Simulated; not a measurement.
# Ni4P4Tm2, PBE: a self-consistent calculation at fixed positions

Program: an electronic-structure code (development build), plane waves with its own PAW datasets. The cell is strained, with displaced atoms. It was generated, and needn't be a real material.

## Input

Lengths are in Å, energies in eV and positions fractional. Keys for the starting density, mixing and convergence are left out.

```yaml
crystal:
  lattice:
    - [-2.006866, 1.96456, 4.778567]
    - [3.855209, 0.063278, -0.091079]
    - [2.133423, 5.691696, -4.643657]
  atoms:
    - { symbol: Ni, position: [0.141724, 0.208734, 0.665075] }
    - { symbol: Ni, position: [0.689237, 0.293467, 0.164986] }
    - { symbol: Ni, position: [0.36653, 0.815384, 0.867901] }
    - { symbol: Ni, position: [0.902185, 0.777881, 0.344402] }
    - { symbol: P, position: [0.012228, 0.358259, 0.333611] }
    - { symbol: P, position: [0.613215, 0.283939, 0.810273] }
    - { symbol: P, position: [0.460568, 0.666151, 0.168891] }
    - { symbol: P, position: [0.961213, 0.589205, 0.689844] }
    - { symbol: Tm, position: [0.032429, 0.047857, 0.021424] }
    - { symbol: Tm, position: [0.540793, 0.047865, 0.482539] }
kpoints:
  mp_grid: { grid: [4, 5, 3], shift: [0.0, 0.5, 0.0] }
magnetization:
  spin_polarized: false
scf:
  occupations: { method: fermi_dirac }
  lower_state_search: "off"
hamiltonian:
  pseudopotentials: { kind: paw }
  xc: pbe
basis:
  ecutwfc: 420
```

## Result

- Free energy: -52208.5713 eV per cell, -5220.8571 eV per atom (its zero depends on the PAW datasets)
- Energy extrapolated to zero smearing: -52208.2083 eV per cell
- Valence electrons: 138
- k-points at the start of the run: 31
- Spin: not polarised

Electrons near each atom are the smooth valence density's integral over a sphere (radii in Å: Ni 1.38, P 1.39, Tm 1.40). The spheres may overlap, only waves up to 11 Å⁻¹ are summed, and the values aren't ionic charges.

| Atom | Electrons |
|---|---|
| Ni 1 | 18.34 |
| Ni 2 | 18.86 |
| Ni 3 | 18.79 |
| Ni 4 | 18.79 |
| P 5 | 6.67 |
| P 6 | 5.67 |
| P 7 | 5.12 |
| P 8 | 5.32 |
| Tm 9 | 21.12 |
| Tm 10 | 21.05 |

Long-wave Fourier components of the smooth valence density, as its integral over the cell times exp(-iG·r), in electrons:

| h k l | d, Å | Re | Im |
|---|---|---|---|
| 0 0 1 | 6.996 | 1.88 | -6.19 |
| 1 0 0 | 4.932 | 7.60 | 2.72 |
| 1 0 -1 | 4.693 | -26.8 | -2.97 |
| 1 -1 -1 | 3.624 | 24.9 | 3.64 |
| 1 0 1 | 3.588 | 42.7 | -11.6 |
| 0 1 0 | 3.504 | 35.8 | -11.5 |
| 0 0 2 | 3.498 | 6.43 | 1.78 |
| 0 1 1 | 3.412 | 1.29 | 6.47 |
| 1 -1 0 | 3.373 | -5.11 | -7.11 |
| 1 0 -2 | 3.323 | -7.69 | 5.33 |
| 1 -1 -2 | 3.082 | -4.92 | 20.2 |
| 0 1 -1 | 2.912 | -2.45 | -3.16 |
| 0 1 2 | 2.761 | -14.1 | 5.35 |
| 1 -1 1 | 2.668 | -12.4 | 4.09 |

This state isn't known to be the ground state.
